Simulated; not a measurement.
# Cu2Ga2Se4, a composed functional: a self-consistent calculation at fixed positions

Program: an electronic-structure code (development build), plane waves with its own PAW datasets. The cell is a known structure type with other elements put in, then strained and with its atoms displaced. It was generated, and needn't be a real material.

## Input

Lengths are in Å, energies in eV and positions fractional. Keys for the starting density, mixing and convergence are left out.

```yaml
crystal:
  lattice:
    - [-0.050172, 5.457853, 0.118464]
    - [5.60306, -0.050172, 0.10563]
    - [2.673005, 2.587834, -5.538322]
  atoms:
    - { symbol: Cu, position: [0.965811, 0.957541, 0.036914] }
    - { symbol: Cu, position: [0.723224, 0.266864, 0.469783] }
    - { symbol: Ga, position: [0.473978, 0.503597, 0.98039] }
    - { symbol: Ga, position: [0.233149, 0.746481, 0.481942] }
    - { symbol: Se, position: [0.412356, 0.427026, 0.742926] }
    - { symbol: Se, position: [0.65028, 0.121589, 0.225462] }
    - { symbol: Se, position: [0.847454, 0.853742, 0.782836] }
    - { symbol: Se, position: [0.094907, 0.569423, 0.326822] }
kpoints:
  mp_grid: { grid: [4, 4, 3], shift: [0.5, 0.0, 0.0] }
magnetization:
  spin_polarized: false
scf:
  occupations: { method: fermi_dirac, width: 0.0802 }
  lower_state_search: "off"
hamiltonian:
  pseudopotentials: { kind: paw }
  xc: { exchange: rpw86, correlation: lyp }
basis:
  ecutwfc: 420
```

## Result

- Free energy: -42944.1284 eV per cell, -5368.0161 eV per atom (its zero depends on the PAW datasets)
- Energy extrapolated to zero smearing: -42944.1283 eV per cell
- Valence electrons: 128
- k-points at the start of the run: 24
- Spin: not polarised

Electrons near each atom are the smooth valence density's integral over a sphere (radii in Å: Cu 1.40, Ga 1.40, Se 1.40). The spheres may overlap, only waves up to 11 Å⁻¹ are summed, and the values aren't ionic charges.

| Atom | Electrons |
|---|---|
| Cu 1 | 18.71 |
| Cu 2 | 18.74 |
| Ga 3 | 12.73 |
| Ga 4 | 12.54 |
| Se 5 | 15.60 |
| Se 6 | 15.32 |
| Se 7 | 15.17 |
| Se 8 | 15.54 |

Long-wave Fourier components of the smooth valence density, as its integral over the cell times exp(-iG·r), in electrons:

| h k l | d, Å | Re | Im |
|---|---|---|---|
| 0 0 1 | 5.644 | -2.28 | -5.65 |
| 0 1 0 | 5.093 | -3.16 | -0.02 |
| 1 0 0 | 4.995 | 3.58 | 15.2 |
| 0 1 1 | 4.942 | 6.78 | 0.99 |
| 1 0 1 | 4.830 | 6.05 | -6.73 |
| 1 -1 0 | 3.945 | 0.79 | 1.77 |
| 1 1 1 | 3.870 | 1.63 | 6.02 |
| 1 1 0 | 3.279 | 45.6 | 52.6 |
| 1 -1 -1 | 3.240 | 51.9 | -40.0 |
| 1 -1 1 | 3.227 | 53.5 | 50.4 |
| 0 1 -1 | 3.179 | 22.5 | 14.6 |
| 1 0 -1 | 3.161 | 0.06 | 11.9 |
| 1 1 2 | 3.111 | 36.3 | -28.9 |
| 0 1 2 | 3.070 | -0.94 | -16.0 |

This state isn't known to be the ground state.
